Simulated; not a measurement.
# InNiO3, a composed functional: a self-consistent calculation at fixed positions

Program: an electronic-structure code (development build), plane waves with its own PAW datasets. The cell is a known structure type with other elements put in, at an estimated volume. It was generated, and needn't be a real material.

## Input

Lengths are in Å, energies in eV and positions fractional. Keys for the starting density, mixing and convergence are left out.

```yaml
crystal:
  lattice:
    - [3.68175338, 0.0, 0.0]
    - [0.0, 3.68175338, 0.0]
    - [0.0, 0.0, 3.69850653]
  atoms:
    - { symbol: In, position: [0.0, 0.0, 0.0] }
    - { symbol: Ni, position: [0.5, 0.5, 0.5], spin: 2.0 }
    - { symbol: O, position: [0.5, 0.5, 0.0] }
    - { symbol: O, position: [0.5, 0.0, 0.5] }
    - { symbol: O, position: [0.0, 0.5, 0.5] }
kpoints:
  mp_grid: { grid: [5, 5, 5], shift: [0, 0, 0] }
magnetization:
  spin_polarized: true
scf:
  occupations: { method: fermi_dirac }
hamiltonian:
  pseudopotentials: { kind: paw }
  xc:
    exchange: pbe
    correlation: pbe
    exx: { coeff: 0.201, omega: 0.228 }
basis:
  ecutwfc: 420
```

## Result

- Free energy: -13136.6547 eV per cell, -2627.3309 eV per atom (its zero depends on the PAW datasets)
- Energy extrapolated to zero smearing: -13136.6359 eV per cell
- Valence electrons: 49
- k-points at the start of the run: 18
- Spin: collinear
- Total spin moment of the cell: about -0.8 μB

Electrons near each atom are the smooth valence density's integral over a sphere (radii in Å: In 1.40, Ni 1.38, O 0.95). The spheres may overlap, only waves up to 11 Å⁻¹ are summed, and the values aren't ionic charges. The spin moments are the program's own, from other spheres that don't overlap.

| Atom | Electrons | Spin moment, μB |
|---|---|---|
| In 1 | 10.98 | 0.01 |
| Ni 2 | 19.39 | -0.92 |
| O 3 | 5.73 | 0.04 |
| O 4 | 5.73 | 0.06 |
| O 5 | 5.73 | 0.06 |

Long-wave Fourier components of the smooth valence density, as the integral over the cell of the density times exp(-iG·r), in electrons:

| h k l | d, Å | Re | Im |
|---|---|---|---|
| 0 0 1 | 3.699 | -10.8 | 0.00 |
| 0 1 0 | 3.682 | -10.8 | 0.00 |
| 1 0 0 | 3.682 | -10.8 | 0.00 |
| 0 1 1 | 2.609 | 14.9 | 0.00 |
| 0 1 -1 | 2.609 | 14.9 | 0.00 |
| 1 0 1 | 2.609 | 14.9 | 0.00 |
| 1 0 -1 | 2.609 | 14.9 | 0.00 |
| 1 1 0 | 2.603 | 14.9 | 0.00 |
| 1 -1 0 | 2.603 | 14.9 | 0.00 |
| 1 1 1 | 2.129 | 4.14 | 0.00 |
| 1 1 -1 | 2.129 | 4.14 | 0.00 |
| 1 -1 1 | 2.129 | 4.14 | 0.00 |
| 1 -1 -1 | 2.129 | 4.14 | 0.00 |
| 0 0 2 | 1.849 | 22.1 | 0.00 |

This state isn't known to be the ground state.
